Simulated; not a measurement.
# Rh6CaAs4, PBE: a self-consistent calculation at fixed positions

Program: an electronic-structure code (development build), plane waves with its own PAW datasets. The cell is strained, with displaced atoms. It was generated, and needn't be a real material.

## Input

Lengths are in Å, energies in eV and positions fractional. Keys for the starting density, mixing and convergence are left out.

```yaml
crystal:
  lattice:
    - [7.331859, -0.02611, 0.001997]
    - [-3.688541, 6.333698, -0.028251]
    - [0.001041, -0.01641, 3.820494]
  atoms:
    - { symbol: Rh, position: [0.53351, 0.481176, 0.992307] }
    - { symbol: Rh, position: [0.933326, 0.49333, 0.966948] }
    - { symbol: Rh, position: [0.518909, 0.051868, 0.014632] }
    - { symbol: Ca, position: [0.988055, 0.987867, 0.986745] }
    - { symbol: As, position: [0.798124, 0.198577, 0.490625] }
    - { symbol: As, position: [0.365223, 0.159062, 0.541431] }
    - { symbol: As, position: [0.801212, 0.628289, 0.488312] }
    - { symbol: As, position: [0.350386, 0.688847, 0.970908] }
    - { symbol: Rh, position: [0.214191, 0.816091, 0.510939] }
    - { symbol: Rh, position: [0.601604, 0.804277, 0.477757] }
    - { symbol: Rh, position: [0.185885, 0.416211, 0.510238] }
kpoints:
  mp_grid: { grid: [3, 3, 5], shift: [0.5, 0.0, 0.5] }
magnetization:
  spin_polarized: false
scf:
  occupations: { method: fermi_dirac }
  lower_state_search: "off"
hamiltonian:
  pseudopotentials: { kind: paw }
  xc: pbe
basis:
  ecutwfc: 420
```

## Result

- Free energy: -59664.4873 eV per cell, -5424.0443 eV per atom (its zero depends on the PAW datasets)
- Energy extrapolated to zero smearing: -59664.3931 eV per cell
- Valence electrons: 172
- k-points at the start of the run: 23
- Spin: not polarised

Electrons near each atom are the smooth valence density's integral over a sphere (radii in Å: Rh 1.40, Ca 1.40, As 1.40). The spheres may overlap, only waves up to 11 Å⁻¹ are summed, and the values aren't ionic charges.

| Atom | Electrons |
|---|---|
| Rh 1 | 16.28 |
| Rh 2 | 16.29 |
| Rh 3 | 16.54 |
| Ca 4 | 8.52 |
| As 5 | 14.29 |
| As 6 | 14.50 |
| As 7 | 14.41 |
| As 8 | 14.78 |
| Rh 9 | 16.66 |
| Rh 10 | 16.53 |
| Rh 11 | 16.30 |

Long-wave Fourier components of the smooth valence density, as its integral over the cell times exp(-iG·r), in electrons:

| h k l | d, Å | Re | Im |
|---|---|---|---|
| 1 -1 0 | 6.362 | -20.1 | 1.33 |
| 1 0 0 | 6.323 | -19.0 | -3.27 |
| 0 1 0 | 6.320 | -12.2 | 12.0 |
| 0 0 1 | 3.820 | -16.2 | 6.10 |
| 2 -1 0 | 3.666 | -4.81 | 2.33 |
| 1 -2 0 | 3.664 | -7.70 | -5.43 |
| 1 1 0 | 3.642 | -10.7 | -7.78 |
| 1 -1 1 | 3.282 | -2.25 | -5.09 |
| 0 1 -1 | 3.282 | -11.3 | 3.39 |
| 1 0 -1 | 3.275 | -16.5 | 1.30 |
| 1 -1 -1 | 3.268 | -7.79 | -2.48 |
| 1 0 1 | 3.264 | -3.79 | 4.44 |
| 0 1 1 | 3.257 | -8.41 | -2.96 |
| 2 -2 0 | 3.181 | 0.09 | -7.98 |

This state isn't known to be the ground state.
